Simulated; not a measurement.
# Bi3I6Li7Br7, RPBE: a self-consistent calculation at fixed positions

Program: an electronic-structure code (development build), plane waves with its own PAW datasets. The cell is a stack of two films. It was generated, and needn't be a real material.

## Input

Lengths are in Å, energies in eV and positions fractional. Keys for the starting density, mixing and convergence are left out.

```yaml
crystal:
  lattice:
    - [7.213067, -0.099105, -0.120831]
    - [-1.218401, 4.131804, 0.005613]
    - [-0.36784, -0.07764, 22.633541]
  atoms:
    - { symbol: Bi, position: [0.870356, 0.008652, 0.168018] }
    - { symbol: Bi, position: [0.134989, 0.62088, 0.350035] }
    - { symbol: Bi, position: [0.393569, 0.202906, 0.533247] }
    - { symbol: I, position: [0.824386, 0.025743, 0.009482] }
    - { symbol: I, position: [0.089413, 0.635167, 0.191242] }
    - { symbol: I, position: [0.360084, 0.247965, 0.378722] }
    - { symbol: I, position: [0.614536, 0.349855, 0.143891] }
    - { symbol: I, position: [0.8955, 0.018879, 0.322075] }
    - { symbol: I, position: [0.144484, 0.62897, 0.513097] }
    - { symbol: Li, position: [0.276201, 0.80627, 0.607562] }
    - { symbol: Li, position: [0.839051, 0.037326, 0.668917] }
    - { symbol: Li, position: [0.398467, 0.381503, 0.732883] }
    - { symbol: Li, position: [0.958179, 0.642367, 0.784834] }
    - { symbol: Li, position: [0.490719, 0.930966, 0.85126] }
    - { symbol: Li, position: [0.030798, 0.167303, 0.914217] }
    - { symbol: Li, position: [0.586039, 0.417673, 0.973609] }
    - { symbol: Br, position: [0.049941, 0.173141, 0.578702] }
    - { symbol: Br, position: [0.577665, 0.419302, 0.638398] }
    - { symbol: Br, position: [0.094186, 0.710016, 0.700486] }
    - { symbol: Br, position: [0.654534, 0.936705, 0.763571] }
    - { symbol: Br, position: [0.225283, 0.279099, 0.826152] }
    - { symbol: Br, position: [0.754248, 0.499687, 0.884591] }
    - { symbol: Br, position: [0.319431, 0.790125, 0.942535] }
kpoints:
  mp_grid: { grid: [3, 5, 1], shift: [0.0, 0.5, 0.5] }
magnetization:
  spin_polarized: false
scf:
  occupations: { method: gaussian, width: 0.0123 }
  lower_state_search: "off"
hamiltonian:
  pseudopotentials: { kind: paw }
  xc: rpbe
basis:
  ecutwfc: 420
```

## Result

- Free energy: -103341.5827 eV per cell, -4493.1123 eV per atom (its zero depends on the PAW datasets)
- Energy extrapolated to zero smearing: -103341.5819 eV per cell
- Valence electrons: 217
- k-points at the start of the run: 8
- Spin: not polarised

Electrons near each atom are the smooth valence density's integral over a sphere (radii in Å: Bi 1.40, I 1.40, Li 1.40, Br 1.40). The spheres may overlap, only waves up to 11 Å⁻¹ are summed, and the values aren't ionic charges.

| Atom | Electrons |
|---|---|
| Bi 1 | 12.94 |
| Bi 2 | 13.00 |
| Bi 3 | 13.02 |
| I 4 | 15.16 |
| I 5 | 15.30 |
| I 6 | 15.26 |
| I 7 | 15.21 |
| I 8 | 15.23 |
| I 9 | 15.43 |
| Li 10 | 3.22 |
| Li 11 | 2.59 |
| Li 12 | 2.63 |
| Li 13 | 2.81 |
| Li 14 | 2.80 |
| Li 15 | 2.61 |
| Li 16 | 2.65 |
| Br 17 | 6.45 |
| Br 18 | 6.18 |
| Br 19 | 6.22 |
| Br 20 | 6.19 |
| Br 21 | 6.18 |
| Br 22 | 6.17 |
| Br 23 | 6.14 |

Long-wave Fourier components of the smooth valence density, as its integral over the cell times exp(-iG·r), in electrons:

| h k l | d, Å | Re | Im |
|---|---|---|---|
| 0 0 1 | 22.624 | -12.2 | -27.3 |
| 0 0 2 | 11.312 | -1.91 | -3.45 |
| 0 0 3 | 7.541 | -9.44 | 8.75 |
| 1 0 0 | 6.888 | 26.8 | -10.6 |
| 1 0 -1 | 6.652 | -5.40 | 73.9 |
| 1 0 1 | 6.528 | 5.05 | 27.7 |
| 1 0 -2 | 5.973 | -36.0 | -13.4 |
| 1 0 2 | 5.797 | 6.51 | -12.1 |
| 0 0 4 | 5.656 | -16.7 | -1.03 |
| 1 0 -3 | 5.173 | -0.58 | -1.32 |
| 1 0 3 | 5.003 | 12.8 | 24.6 |
| 0 0 5 | 4.525 | 13.2 | 66.8 |
| 1 0 -4 | 4.445 | 20.1 | 1.67 |
| 1 0 4 | 4.301 | 5.96 | -3.41 |

This state isn't known to be the ground state.
